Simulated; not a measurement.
# Ni2La2Sn2, a composed functional: a self-consistent calculation at fixed positions

Program: an electronic-structure code (development build), plane waves with its own PAW datasets. The cell is a known structure type with other elements put in, at an estimated volume. It was generated, and needn't be a real material.

## Input

Lengths are in Å, energies in eV and positions fractional. Keys for the starting density, mixing and convergence are left out.

```yaml
crystal:
  lattice:
    - [4.384735, 0.0, 0.0]
    - [0.0, 4.384735, 0.0]
    - [0.0, 0.0, 7.34762]
  atoms:
    - { symbol: Ni, position: [0.0, 0.0, 0.0], spin: 2.0 }
    - { symbol: Ni, position: [0.5, 0.5, 0.0], spin: 2.0 }
    - { symbol: La, position: [0.0, 0.5, 0.33], spin: 0.0 }
    - { symbol: La, position: [0.5, 0.0, 0.67], spin: 0.0 }
    - { symbol: Sn, position: [0.0, 0.5, 0.83], spin: 0.0 }
    - { symbol: Sn, position: [0.5, 0.0, 0.17], spin: 0.0 }
kpoints:
  mp_grid: { grid: [4, 4, 3], shift: [0, 0, 0] }
magnetization:
  spin_polarized: true
scf:
  occupations: { method: fermi_dirac }
hamiltonian:
  pseudopotentials: { kind: paw }
  xc: { preset: r2scan0, exx: 0.083 }
basis:
  ecutwfc: 500
```

## Result

- Free energy: -36298.3888 eV per cell, -6049.7315 eV per atom (its zero depends on the PAW datasets)
- Energy extrapolated to zero smearing: -36298.3608 eV per cell
- Valence electrons: 86
- k-points at the start of the run: 12
- Spin: collinear
- Total spin moment of the cell: about 2.6 μB

Electrons near each atom are the smooth valence density's integral over a sphere (radii in Å: Ni 1.38, La 1.40, Sn 1.40). The spheres may overlap, only waves up to 11 Å⁻¹ are summed, and the values aren't ionic charges. The spin moments are the program's own, from other spheres that don't overlap.

| Atom | Electrons | Spin moment, μB |
|---|---|---|
| Ni 1 | 17.76 | 0.75 |
| Ni 2 | 17.76 | 0.75 |
| La 3 | 8.18 | 0.20 |
| La 4 | 8.18 | 0.20 |
| Sn 5 | 12.54 | 0.01 |
| Sn 6 | 12.54 | 0.01 |

Long-wave Fourier components of the smooth valence density, as its integral over the cell times exp(-iG·r), in electrons:

| h k l | d, Å | Re | Im |
|---|---|---|---|
| 0 0 1 | 7.348 | 37.7 | 0.00 |
| 0 1 1 | 3.765 | 0.00 | -7.44 |
| 0 1 -1 | 3.765 | 0.00 | 7.44 |
| 1 0 1 | 3.765 | 0.00 | 7.44 |
| 1 0 -1 | 3.765 | 0.00 | -7.44 |
| 0 0 2 | 3.674 | 13.4 | 0.00 |
| 1 1 0 | 3.100 | 2.68 | 0.00 |
| 1 -1 0 | 3.100 | 2.68 | 0.00 |
| 1 1 1 | 2.857 | 22.6 | 0.00 |
| 1 1 -1 | 2.857 | 22.6 | 0.00 |
| 1 -1 1 | 2.857 | 22.6 | 0.00 |
| 1 -1 -1 | 2.857 | 22.6 | 0.00 |
| 0 1 2 | 2.816 | 0.00 | -18.8 |
| 0 1 -2 | 2.816 | 0.00 | 18.8 |

This state isn't known to be the ground state.
